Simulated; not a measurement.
# PrAg2Si2, PBE: a self-consistent calculation at fixed positions

Program: an electronic-structure code (development build), plane waves with its own PAW datasets. The cell is strained, with displaced atoms. It was generated, and needn't be a real material.

## Input

Lengths are in Å, energies in eV and positions fractional. Keys for the starting density, mixing and convergence are left out.

```yaml
crystal:
  lattice:
    - [0.022286, 4.11719, -0.00382]
    - [4.127708, 0.022286, 0.009101]
    - [2.063521, 2.074555, -5.278311]
  symmetry: { detect: false, time_reversal: true }
  atoms:
    - { symbol: Pr, position: [0.997115, 0.006259, 0.012388], spin: 2.0 }
    - { symbol: Ag, position: [0.723764, 0.247841, 0.522312] }
    - { symbol: Ag, position: [0.262724, 0.744743, 0.496996] }
    - { symbol: Si, position: [0.367521, 0.390994, 0.258305] }
    - { symbol: Si, position: [0.634379, 0.62384, 0.773895] }
kpoints:
  mp_grid: { grid: [5, 5, 4], shift: [0.0, 0.5, 0.5] }
magnetization:
  spin_polarized: true
scf:
  occupations: { method: gaussian, width: 0.1251 }
  lower_state_search: "off"
hamiltonian:
  pseudopotentials: { kind: paw }
  xc: pbe
basis:
  ecutwfc: 420
```

## Result

- Free energy: -23388.7318 eV per cell, -4677.7464 eV per atom (its zero depends on the PAW datasets)
- Energy extrapolated to zero smearing: -23388.6979 eV per cell
- Valence electrons: 59
- k-points at the start of the run: 50
- Spin: collinear
- Total spin moment of the cell: about 2.1 μB

Electrons near each atom are the smooth valence density's integral over a sphere (radii in Å: Pr 1.40, Ag 1.40, Si 1.40). The spheres may overlap, only waves up to 11 Å⁻¹ are summed, and the values aren't ionic charges. The spin moments are the program's own, from other spheres that don't overlap.

| Atom | Electrons | Spin moment, μB |
|---|---|---|
| Pr 1 | 10.46 | 2.07 |
| Ag 2 | 18.46 | 0.00 |
| Ag 3 | 18.47 | 0.00 |
| Si 4 | 3.66 | -0.01 |
| Si 5 | 3.57 | -0.01 |

Long-wave Fourier components of the smooth valence density, as its integral over the cell times exp(-iG·r), in electrons:

| h k l | d, Å | Re | Im |
|---|---|---|---|
| 0 0 1 | 5.281 | -22.8 | 1.21 |
| 0 1 0 | 3.850 | 4.45 | -0.17 |
| 0 1 1 | 3.839 | 7.47 | -0.59 |
| 1 0 1 | 3.838 | 5.87 | -0.16 |
| 1 0 0 | 3.833 | 1.45 | 0.00 |
| 1 1 1 | 2.931 | -17.5 | -0.99 |
| 1 -1 0 | 2.899 | -17.2 | -0.08 |
| 0 1 -1 | 2.684 | 4.03 | 0.10 |
| 1 0 2 | 2.678 | 6.34 | -0.89 |
| 1 0 -1 | 2.673 | 10.3 | 1.02 |
| 0 1 2 | 2.673 | 1.69 | -0.78 |
| 0 0 2 | 2.640 | 25.3 | -3.12 |
| 1 1 0 | 2.564 | 26.2 | 1.37 |
| 1 1 2 | 2.561 | 26.4 | -2.00 |

This state isn't known to be the ground state. An open f shell has many self-consistent states, and a run often ends in a higher one.
